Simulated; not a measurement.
# IrCd2Na3O6, PBE: a self-consistent calculation at fixed positions

Program: an electronic-structure code (development build), plane waves with its own PAW datasets. The cell is a slab in vacuum. It was generated, and needn't be a real material.

## Input

Lengths are in Å, energies in eV and positions fractional. Keys for the starting density, mixing and convergence are left out.

```yaml
crystal:
  lattice:
    - [5.6859, 0.0, 0.0]
    - [-2.737594, 4.79515, 0.0]
    - [0.0, 0.0, 13.728911]
  atoms:
    - { symbol: Ir, position: [0.204122, 0.198396, 0.243935] }
    - { symbol: Cd, position: [0.879416, 0.517491, 0.24539] }
    - { symbol: Cd, position: [0.53771, 0.850687, 0.246702] }
    - { symbol: Na, position: [0.557313, 0.548204, 0.055532] }
    - { symbol: Na, position: [0.89259, 0.223376, 0.051175] }
    - { symbol: Na, position: [0.214731, 0.86936, 0.061988] }
    - { symbol: O, position: [0.919093, 0.200756, 0.332985] }
    - { symbol: O, position: [0.21613, 0.503407, 0.16642] }
    - { symbol: O, position: [0.504882, 0.191306, 0.160801] }
    - { symbol: O, position: [0.213919, 0.904302, 0.330705] }
    - { symbol: O, position: [0.91675, 0.903198, 0.161184] }
    - { symbol: O, position: [0.500018, 0.466384, 0.316594] }
kpoints:
  mp_grid: { grid: [4, 4, 1], shift: [0.5, 0.5, 0.0] }
magnetization:
  spin_polarized: false
scf:
  occupations: { method: fermi_dirac }
  lower_state_search: "off"
hamiltonian:
  pseudopotentials: { kind: paw }
  xc: pbe
basis:
  ecutwfc: 420
```

## Result

- Free energy: -36301.7146 eV per cell, -3025.1429 eV per atom (its zero depends on the PAW datasets)
- Energy extrapolated to zero smearing: -36301.5735 eV per cell
- Valence electrons: 120
- k-points at the start of the run: 8
- Spin: not polarised

Electrons near each atom are the smooth valence density's integral over a sphere (radii in Å: Ir 1.40, Cd 1.40, Na 1.40, O 0.95). The spheres may overlap, only waves up to 11 Å⁻¹ are summed, and the values aren't ionic charges.

| Atom | Electrons |
|---|---|
| Ir 1 | 16.49 |
| Cd 2 | 18.84 |
| Cd 3 | 18.83 |
| Na 4 | 8.36 |
| Na 5 | 8.35 |
| Na 6 | 8.47 |
| O 7 | 5.50 |
| O 8 | 5.71 |
| O 9 | 5.65 |
| O 10 | 5.50 |
| O 11 | 5.67 |
| O 12 | 5.62 |

Long-wave Fourier components of the smooth valence density, as its integral over the cell times exp(-iG·r), in electrons:

| h k l | d, Å | Re | Im |
|---|---|---|---|
| 0 0 1 | 13.729 | 27.0 | -95.7 |
| 0 0 2 | 6.864 | -50.2 | -20.4 |
| 1 0 0 | 4.938 | 1.15 | -2.44 |
| 1 -1 0 | 4.844 | -0.14 | 1.03 |
| 0 1 0 | 4.795 | -1.46 | -2.00 |
| 1 0 1 | 4.646 | -2.06 | -0.12 |
| 1 0 -1 | 4.646 | 2.16 | 0.53 |
| 0 0 3 | 4.576 | 6.41 | 26.3 |
| 1 -1 1 | 4.568 | 0.99 | 0.44 |
| 1 -1 -1 | 4.568 | -0.64 | -0.42 |
| 0 1 1 | 4.527 | -2.10 | 1.90 |
| 0 1 -1 | 4.527 | -0.09 | -0.79 |
| 1 0 2 | 4.008 | 0.65 | 0.64 |
| 1 0 -2 | 4.008 | 1.77 | 0.01 |

This state isn't known to be the ground state.
